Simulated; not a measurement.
# Ge4Ni4Pr2, a composed functional: a self-consistent calculation at fixed positions

Program: an electronic-structure code (development build), plane waves with its own PAW datasets. The cell is a slab in vacuum. It was generated, and needn't be a real material.

## Input

Lengths are in Å, energies in eV and positions fractional. Keys for the starting density, mixing and convergence are left out.

```yaml
crystal:
  lattice:
    - [5.825695, 0.0, 0.0]
    - [1.497756, -3.844228, 0.0]
    - [0.0, 0.0, 23.6740025]
  atoms:
    - { symbol: Ge, position: [0.504313, 0.151769, 0.47931509] }
    - { symbol: Ge, position: [0.778118, 0.095021, 0.64095636] }
    - { symbol: Ge, position: [0.813661, 0.57056, 0.35904364] }
    - { symbol: Ge, position: [0.032437, 0.444681, 0.53401325] }
    - { symbol: Ni, position: [0.738522, 0.565696, 0.45413917] }
    - { symbol: Ni, position: [0.94441, 0.419573, 0.62098972] }
    - { symbol: Ni, position: [0.524585, 0.302127, 0.37976453] }
    - { symbol: Ni, position: [0.844339, 0.043071, 0.54676878] }
    - { symbol: Pr, position: [0.091251, 0.871446, 0.41599705] }
    - { symbol: Pr, position: [0.41732, 0.755495, 0.60067744] }
kpoints:
  mp_grid: { grid: [4, 5, 1], shift: [0.0, 0.5, 0.0] }
magnetization:
  spin_polarized: false
scf:
  occupations: { method: fermi_dirac }
  lower_state_search: "off"
hamiltonian:
  pseudopotentials: { kind: paw }
  xc:
    exchange: { pbe: { weight: 1.0, kappa: 1.277, mu: 0.2255 } }
    correlation: { pbe: { weight: 1.0, beta: 0.0865 } }
efield:
  axis: 3
  dipole_correction: true
basis:
  ecutwfc: 420
```

## Result

- Free energy: -54441.2122 eV per cell, -5444.1212 eV per atom (its zero depends on the PAW datasets)
- Energy extrapolated to zero smearing: -54440.7011 eV per cell
- Valence electrons: 154
- k-points at the start of the run: 11
- Spin: not polarised

Electrons near each atom are the smooth valence density's integral over a sphere (radii in Å: Ge 1.40, Ni 1.38, Pr 1.40). The spheres may overlap, only waves up to 11 Å⁻¹ are summed, and the values aren't ionic charges.

| Atom | Electrons |
|---|---|
| Ge 1 | 12.96 |
| Ge 2 | 13.48 |
| Ge 3 | 12.98 |
| Ge 4 | 13.31 |
| Ni 5 | 17.77 |
| Ni 6 | 18.20 |
| Ni 7 | 17.42 |
| Ni 8 | 17.90 |
| Pr 9 | 10.42 |
| Pr 10 | 10.35 |

Long-wave Fourier components of the smooth valence density, as its integral over the cell times exp(-iG·r), in electrons:

| h k l | d, Å | Re | Im |
|---|---|---|---|
| 0 0 1 | 23.674 | -127 | 2.42 |
| 0 0 2 | 11.837 | 61.1 | -3.33 |
| 0 0 3 | 7.891 | 4.37 | 2.30 |
| 0 0 4 | 5.918 | -37.3 | -0.18 |
| 1 0 0 | 5.428 | 13.7 | 49.5 |
| 1 0 1 | 5.291 | -12.5 | -21.1 |
| 1 0 -1 | 5.291 | -9.91 | -56.6 |
| 1 0 2 | 4.934 | 6.83 | -13.0 |
| 1 0 -2 | 4.934 | 4.08 | 42.4 |
| 0 0 5 | 4.735 | 30.1 | -1.55 |
| 1 0 3 | 4.472 | 0.22 | 33.0 |
| 1 0 -3 | 4.472 | -0.21 | -20.1 |
| 1 0 4 | 4.000 | -5.36 | -29.3 |
| 1 0 -4 | 4.000 | 0.15 | 5.19 |

This state isn't known to be the ground state.
